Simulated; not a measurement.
# CaTl3, PBE: a self-consistent calculation at fixed positions

Program: an electronic-structure code (development build), plane waves with its own PAW datasets. The cell is strained, with displaced atoms. It was generated, and needn't be a real material.

## Input

Lengths are in Å, energies in eV and positions fractional. Keys for the starting density, mixing and convergence are left out.

```yaml
crystal:
  lattice:
    - [4.769755, -0.020033, 0.017367]
    - [-0.020033, 4.769309, 0.023359]
    - [0.017367, 0.023359, 4.786461]
  atoms:
    - { symbol: Ca, position: [0.932806, 0.954019, 0.062184] }
    - { symbol: Tl, position: [0.014595, 0.521895, 0.479949] }
    - { symbol: Tl, position: [0.509895, 0.97657, 0.478998] }
    - { symbol: Tl, position: [0.479564, 0.588112, 0.03092] }
kpoints:
  mp_grid: { grid: [4, 4, 4], shift: [0.5, 0.5, 0.5] }
magnetization:
  spin_polarized: false
scf:
  occupations: { method: fermi_dirac }
  lower_state_search: "off"
hamiltonian:
  pseudopotentials: { kind: paw }
  xc: pbe
basis:
  ecutwfc: 420
```

## Result

- Free energy: -36148.8086 eV per cell, -9037.2021 eV per atom (its zero depends on the PAW datasets)
- Energy extrapolated to zero smearing: -36148.7588 eV per cell
- Valence electrons: 49
- k-points at the start of the run: 32
- Spin: not polarised

Electrons near each atom are the smooth valence density's integral over a sphere (radii in Å: Ca 1.40, Tl 1.40). The spheres may overlap, only waves up to 11 Å⁻¹ are summed, and the values aren't ionic charges.

| Atom | Electrons |
|---|---|
| Ca 1 | 8.59 |
| Tl 2 | 11.33 |
| Tl 3 | 11.38 |
| Tl 4 | 11.40 |

Long-wave Fourier components of the smooth valence density, as its integral over the cell times exp(-iG·r), in electrons:

| h k l | d, Å | Re | Im |
|---|---|---|---|
| 0 0 1 | 4.786 | -2.93 | -7.35 |
| 1 0 0 | 4.769 | -2.93 | 1.58 |
| 0 1 0 | 4.769 | -1.19 | 10.2 |
| 0 1 1 | 3.395 | 0.68 | 2.45 |
| 1 0 1 | 3.391 | -1.67 | 0.96 |
| 1 -1 0 | 3.387 | -3.27 | 6.95 |
| 1 0 -1 | 3.366 | -3.16 | 2.18 |
| 0 1 -1 | 3.362 | -2.83 | 4.50 |
| 1 1 0 | 3.358 | -3.63 | 1.93 |
| 1 -1 -1 | 2.767 | 20.6 | 4.78 |
| 1 1 1 | 2.765 | 22.3 | -1.31 |
| 1 -1 1 | 2.762 | 22.9 | 2.22 |
| 1 1 -1 | 2.734 | 20.2 | 0.66 |
| 0 0 2 | 2.393 | 17.9 | -2.51 |

This state isn't known to be the ground state.
